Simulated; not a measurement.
# Pt3S4Cs2, PBE: a self-consistent calculation at fixed positions

Program: an electronic-structure code (development build), plane waves with its own PAW datasets. The cell is disordered. It was generated, and needn't be a real material.

## Input

Lengths are in Å, energies in eV and positions fractional. Keys for the starting density, mixing and convergence are left out.

```yaml
crystal:
  lattice:
    - [6.434774, 0.475174, 0.582678]
    - [-0.768402, 6.519736, 0.001888]
    - [0.151246, 0.789633, 6.318698]
  atoms:
    - { symbol: Pt, position: [0.621562, 0.521603, 0.559693] }
    - { symbol: S, position: [0.331591, 0.213781, 0.631127] }
    - { symbol: S, position: [0.396565, 0.037043, 0.296634] }
    - { symbol: S, position: [0.725402, 0.886832, 0.196779] }
    - { symbol: S, position: [0.979138, 0.676417, 0.354174] }
    - { symbol: Pt, position: [0.258395, 0.748486, 0.606405] }
    - { symbol: Pt, position: [0.921524, 0.50862, 0.860465] }
    - { symbol: Cs, position: [0.397975, 0.520252, 0.087457] }
    - { symbol: Cs, position: [0.810176, 0.031252, 0.673217] }
kpoints:
  mp_grid: { grid: [3, 3, 3], shift: [0.0, 0.5, 0.0] }
magnetization:
  spin_polarized: false
scf:
  occupations: { method: fermi_dirac }
  lower_state_search: "off"
hamiltonian:
  pseudopotentials: { kind: paw }
  xc: pbe
basis:
  ecutwfc: 420
```

## Result

- Free energy: -52515.8982 eV per cell, -5835.0998 eV per atom (its zero depends on the PAW datasets)
- Energy extrapolated to zero smearing: -52515.7556 eV per cell
- Valence electrons: 96
- k-points at the start of the run: 14
- Spin: not polarised

Electrons near each atom are the smooth valence density's integral over a sphere (radii in Å: Pt 1.40, S 1.32, Cs 1.40). The spheres may overlap, only waves up to 11 Å⁻¹ are summed, and the values aren't ionic charges.

| Atom | Electrons |
|---|---|
| Pt 1 | 16.67 |
| S 2 | 5.00 |
| S 3 | 5.05 |
| S 4 | 5.09 |
| S 5 | 5.07 |
| Pt 6 | 16.67 |
| Pt 7 | 16.63 |
| Cs 8 | 6.71 |
| Cs 9 | 6.71 |

Long-wave Fourier components of the smooth valence density, as the integral over the cell of the density times exp(-iG·r), in electrons:

| h k l | d, Å | Re | Im |
|---|---|---|---|
| 0 1 0 | 6.506 | -24.6 | 20.3 |
| 1 0 0 | 6.419 | -3.42 | 3.19 |
| 0 0 1 | 6.271 | -20.7 | 20.7 |
| 0 1 1 | 4.832 | -3.87 | -23.6 |
| 1 0 1 | 4.804 | 11.9 | 14.3 |
| 1 -1 0 | 4.710 | -8.76 | -12.3 |
| 1 1 0 | 4.440 | 4.48 | -5.15 |
| 0 1 -1 | 4.253 | -0.66 | 3.80 |
| 1 0 -1 | 4.223 | 14.4 | -2.61 |
| 1 1 1 | 3.967 | -11.1 | 12.2 |
| 1 -1 1 | 3.770 | 0.56 | -2.42 |
| 1 -1 -1 | 3.762 | -8.81 | 18.4 |
| 1 1 -1 | 3.357 | -26.2 | -1.00 |
| 0 2 0 | 3.253 | 16.4 | -8.88 |

This state isn't known to be the ground state.
